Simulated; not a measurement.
# TmRh3B2, a composed functional: a self-consistent calculation at fixed positions

Program: an electronic-structure code (development build), plane waves with its own PAW datasets. The cell is a known structure type with other elements put in, then strained and with its atoms displaced. It was generated, and needn't be a real material.

## Input

Lengths are in Å, energies in eV and positions fractional. Keys for the starting density, mixing and convergence are left out.

```yaml
crystal:
  lattice:
    - [2.704422, 4.821142, 0.125028]
    - [2.632507, -4.779485, -0.165376]
    - [0.042167, -0.097081, -3.046231]
  atoms:
    - { symbol: Tm, position: [0.996668, 0.003005, 0.021037] }
    - { symbol: Rh, position: [0.489674, 0.495005, 0.470879] }
    - { symbol: Rh, position: [0.502472, 0.007549, 0.512052] }
    - { symbol: Rh, position: [0.011665, 0.516676, 0.481485] }
    - { symbol: B, position: [0.312654, 0.671026, 0.961651] }
    - { symbol: B, position: [0.666384, 0.334308, 0.031097] }
kpoints:
  mp_grid: { grid: [4, 4, 6], shift: [0.5, 0.0, 0.5] }
magnetization:
  spin_polarized: false
scf:
  occupations: { method: fermi_dirac }
  lower_state_search: "off"
hamiltonian:
  pseudopotentials: { kind: paw }
  xc: { exchange: pbe, correlation: pbe }
basis:
  ecutwfc: 420
```

## Result

- Free energy: -32435.3119 eV per cell, -5405.8853 eV per atom (its zero depends on the PAW datasets)
- Energy extrapolated to zero smearing: -32435.0902 eV per cell
- Valence electrons: 80
- k-points at the start of the run: 48
- Spin: not polarised

Electrons near each atom are the smooth valence density's integral over a sphere (radii in Å: Tm 1.40, Rh 1.40, B 1.15). The spheres may overlap, only waves up to 11 Å⁻¹ are summed, and the values aren't ionic charges.

| Atom | Electrons |
|---|---|
| Tm 1 | 20.98 |
| Rh 2 | 16.57 |
| Rh 3 | 16.76 |
| Rh 4 | 16.79 |
| B 5 | 3.18 |
| B 6 | 3.05 |

Long-wave Fourier components of the smooth valence density, as its integral over the cell times exp(-iG·r), in electrons:

| h k l | d, Å | Re | Im |
|---|---|---|---|
| 1 -1 0 | 4.793 | 2.85 | 0.15 |
| 1 0 0 | 4.695 | 3.37 | -1.45 |
| 0 1 0 | 4.630 | 3.25 | 0.03 |
| 0 0 1 | 3.042 | -13.7 | -4.47 |
| 2 -1 0 | 2.761 | 7.21 | 0.88 |
| 1 -2 0 | 2.722 | 7.06 | 1.63 |
| 1 1 0 | 2.668 | 7.20 | 3.39 |
| 1 -1 -1 | 2.644 | 23.1 | 4.11 |
| 0 1 1 | 2.602 | 22.0 | 1.10 |
| 1 0 -1 | 2.566 | 22.1 | 3.34 |
| 1 0 1 | 2.540 | 22.5 | -0.60 |
| 1 -1 1 | 2.499 | 21.6 | -2.45 |
| 0 1 -1 | 2.486 | 21.9 | -1.97 |
| 2 -2 0 | 2.396 | 38.3 | 2.59 |

This state isn't known to be the ground state.
